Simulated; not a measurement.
# B2OH4, a composed functional: a self-consistent calculation at fixed positions

Program: an electronic-structure code (development build), plane waves with its own PAW datasets. The system is an isolated atom, molecule or cluster in a periodic box.

## Input

Lengths are in Å, energies in eV and positions fractional. Keys for the starting density, mixing and convergence are left out.

```yaml
crystal:
  lattice:
    - [11.48566, 0.0, 0.0]
    - [0.0, 11.610623, 0.0]
    - [0.0, 0.0, 13.165687]
  atoms:
    - { symbol: B, position: [0.540389448, 0.448600124, 0.426120268] }
    - { symbol: O, position: [0.467107434, 0.411973024, 0.518834429] }
    - { symbol: B, position: [0.43095228, 0.517478669, 0.557940088] }
    - { symbol: H, position: [0.525499101, 0.394927563, 0.348280722] }
    - { symbol: H, position: [0.600775645, 0.528038907, 0.425192153] }
    - { symbol: H, position: [0.423865952, 0.529353255, 0.651719278] }
    - { symbol: H, position: [0.399224355, 0.605072437, 0.514717784] }
kpoints:
  mp_grid: { grid: [1, 1, 1], shift: [0.0, 0.0, 0.0] }
magnetization:
  spin_polarized: false
scf:
  occupations: { method: fermi_dirac }
  lower_state_search: "off"
hamiltonian:
  pseudopotentials: { kind: paw }
  xc: { exchange: { slater: 0.84, b88: 0.16 }, correlation: lda }
basis:
  ecutwfc: 420
```

## Result

- Free energy: -923.3522 eV per cell, -131.9075 eV per atom (its zero depends on the PAW datasets)
- Energy extrapolated to zero smearing: -923.3522 eV per cell
- Valence electrons: 16
- k-points at the start of the run: 1
- Spin: not polarised

Electrons near each atom are the smooth valence density's integral over a sphere (radii in Å: B 1.15, O 0.95, H 0.66). The spheres may overlap, only waves up to 11 Å⁻¹ are summed, and the values aren't ionic charges.

| Atom | Electrons |
|---|---|
| B 1 | 3.31 |
| O 2 | 5.82 |
| B 3 | 3.73 |
| H 4 | 0.77 |
| H 5 | 0.82 |
| H 6 | 0.75 |
| H 7 | 0.77 |

Long-wave Fourier components of the smooth valence density, as its integral over the cell times exp(-iG·r), in electrons:

| h k l | d, Å | Re | Im |
|---|---|---|---|
| 0 0 1 | 13.166 | -14.1 | 0.16 |
| 0 1 0 | 11.611 | -13.9 | -3.36 |
| 1 0 0 | 11.486 | -14.5 | -2.05 |
| 0 1 1 | 8.708 | 11.5 | 2.79 |
| 0 1 -1 | 8.708 | 12.9 | 3.28 |
| 1 0 1 | 8.655 | 14.4 | 1.83 |
| 1 0 -1 | 8.655 | 11.1 | 2.01 |
| 1 1 0 | 8.165 | 12.6 | 5.09 |
| 1 -1 0 | 8.165 | 12.4 | -1.65 |
| 1 1 1 | 6.939 | -11.8 | -4.50 |
| 1 1 -1 | 6.939 | -10.1 | -4.77 |
| 1 -1 1 | 6.939 | -13.1 | 1.68 |
| 1 -1 -1 | 6.939 | -8.86 | 1.25 |
| 0 0 2 | 6.583 | 9.58 | -0.49 |

This state isn't known to be the ground state.
